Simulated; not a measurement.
# W2Se4, r2SCAN: a self-consistent calculation at fixed positions

Program: an electronic-structure code (development build), plane waves with its own PAW datasets. The cell matches entry 9012193 of the Crystallography Open Database, at 1.029 times its volume per atom.

## Input

Lengths are in Å, energies in eV and positions fractional. Keys for the starting density, mixing and convergence are left out.

```yaml
crystal:
  lattice:
    - [3.313842, 0.0, 0.0]
    - [-1.656921, 2.869876, 0.0]
    - [0.0, 0.0, 13.085739]
  atoms:
    - { symbol: W, position: [0.33333, 0.66667, 0.25] }
    - { symbol: W, position: [0.66666, 0.33333, 0.75] }
    - { symbol: Se, position: [0.33333, 0.66667, 0.6211] }
    - { symbol: Se, position: [0.66666, 0.33333, 0.1211] }
    - { symbol: Se, position: [0.33333, 0.66667, 0.8789] }
    - { symbol: Se, position: [0.66667, 0.33334, 0.3789] }
kpoints:
  mp_grid: { grid: [6, 6, 2], shift: [0.0, 0.0, 0.5] }
magnetization:
  spin_polarized: false
scf:
  occupations: { method: fermi_dirac }
  lower_state_search: "off"
hamiltonian:
  pseudopotentials: { kind: paw }
  xc: r2scan
basis:
  ecutwfc: 500
```

## Result

- Free energy: -42710.7228 eV per cell, -7118.4538 eV per atom (its zero depends on the PAW datasets)
- Energy extrapolated to zero smearing: -42710.7225 eV per cell
- Valence electrons: 92
- k-points at the start of the run: 7
- Spin: not polarised

Electrons near each atom are the smooth valence density's integral over a sphere (radii in Å: W 1.40, Se 1.40). The spheres may overlap, only waves up to 11 Å⁻¹ are summed, and the values aren't ionic charges.

| Atom | Electrons |
|---|---|
| W 1 | 12.52 |
| W 2 | 12.52 |
| Se 3 | 15.24 |
| Se 4 | 15.24 |
| Se 5 | 15.24 |
| Se 6 | 15.24 |

Long-wave Fourier components of the smooth valence density, as its integral over the cell times exp(-iG·r), in electrons:

| h k l | d, Å | Re | Im |
|---|---|---|---|
| 0 0 2 | 6.543 | -21.1 | 0.00 |
| 0 0 4 | 3.271 | -29.6 | 0.00 |
| 0 1 0 | 2.870 | -28.1 | 0.00 |
| 1 0 0 | 2.870 | -28.1 | 0.00 |
| 1 -1 0 | 2.870 | -28.1 | 0.00 |
| 0 1 1 | 2.803 | -13.2 | 0.00 |
| 0 1 -1 | 2.803 | 13.2 | 0.00 |
| 1 0 1 | 2.803 | 13.2 | 0.00 |
| 1 0 -1 | 2.803 | -13.2 | 0.00 |
| 1 -1 1 | 2.803 | -13.2 | 0.00 |
| 1 -1 -1 | 2.803 | 13.2 | 0.00 |
| 0 1 2 | 2.628 | 5.14 | 0.00 |
| 0 1 -2 | 2.628 | 5.14 | 0.00 |
| 1 0 2 | 2.628 | 5.14 | 0.00 |

This state isn't known to be the ground state.
